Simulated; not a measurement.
# Cd4Pd4, PBEsol: a self-consistent calculation at fixed positions

Program: an electronic-structure code (development build), plane waves with its own PAW datasets. The cell is disordered. It was generated, and needn't be a real material.

## Input

Lengths are in Å, energies in eV and positions fractional. Keys for the starting density, mixing and convergence are left out.

```yaml
crystal:
  lattice:
    - [5.399722, -1.525808, 0.249248]
    - [0.286436, 4.833838, -0.482898]
    - [0.19333, 1.200598, 4.980038]
  atoms:
    - { symbol: Cd, position: [0.165841, 0.307658, 0.615763] }
    - { symbol: Cd, position: [0.668295, 0.426878, 0.985166] }
    - { symbol: Cd, position: [0.930018, 0.797841, 0.459032] }
    - { symbol: Cd, position: [0.789461, 0.972478, 0.885863] }
    - { symbol: Pd, position: [0.481322, 0.690564, 0.31267] }
    - { symbol: Pd, position: [0.572428, 0.178115, 0.473075] }
    - { symbol: Pd, position: [0.222057, 0.163594, 0.115915] }
    - { symbol: Pd, position: [0.139947, 0.699008, 0.908288] }
kpoints:
  mp_grid: { grid: [4, 4, 4], shift: [0.5, 0.0, 0.0] }
magnetization:
  spin_polarized: false
scf:
  occupations: { method: fermi_dirac, width: 0.0308 }
  lower_state_search: "off"
hamiltonian:
  pseudopotentials: { kind: paw }
  xc: pbesol
basis:
  ecutwfc: 420
```

## Result

- Free energy: -60362.3517 eV per cell, -7545.2940 eV per atom (its zero depends on the PAW datasets)
- Energy extrapolated to zero smearing: -60362.3458 eV per cell
- Valence electrons: 152
- k-points at the start of the run: 32
- Spin: not polarised

Electrons near each atom are the smooth valence density's integral over a sphere (radii in Å: Cd 1.40, Pd 1.40). The spheres may overlap, only waves up to 11 Å⁻¹ are summed, and the values aren't ionic charges.

| Atom | Electrons |
|---|---|
| Cd 1 | 19.08 |
| Cd 2 | 19.07 |
| Cd 3 | 18.98 |
| Cd 4 | 19.17 |
| Pd 5 | 17.44 |
| Pd 6 | 17.41 |
| Pd 7 | 17.49 |
| Pd 8 | 17.41 |

Long-wave Fourier components of the smooth valence density, as its integral over the cell times exp(-iG·r), in electrons:

| h k l | d, Å | Re | Im |
|---|---|---|---|
| 1 0 0 | 5.476 | 3.41 | 2.04 |
| 0 0 1 | 5.071 | 3.91 | 1.27 |
| 0 1 0 | 4.699 | 4.58 | -2.35 |
| 1 -1 0 | 4.036 | 20.4 | -5.96 |
| 1 0 1 | 3.812 | -1.77 | 25.2 |
| 0 1 1 | 3.728 | 2.04 | 1.54 |
| 1 0 -1 | 3.636 | 6.39 | -16.6 |
| 1 -1 -1 | 3.306 | 4.49 | 1.32 |
| 1 1 0 | 3.229 | -0.07 | 21.5 |
| 0 1 -1 | 3.221 | -11.0 | 0.41 |
| 1 -1 1 | 3.028 | -10.9 | -13.8 |
| 1 1 1 | 2.897 | -1.23 | -15.8 |
| 2 0 0 | 2.738 | -10.7 | -26.3 |
| 2 -1 0 | 2.634 | 21.7 | -5.65 |

This state isn't known to be the ground state.
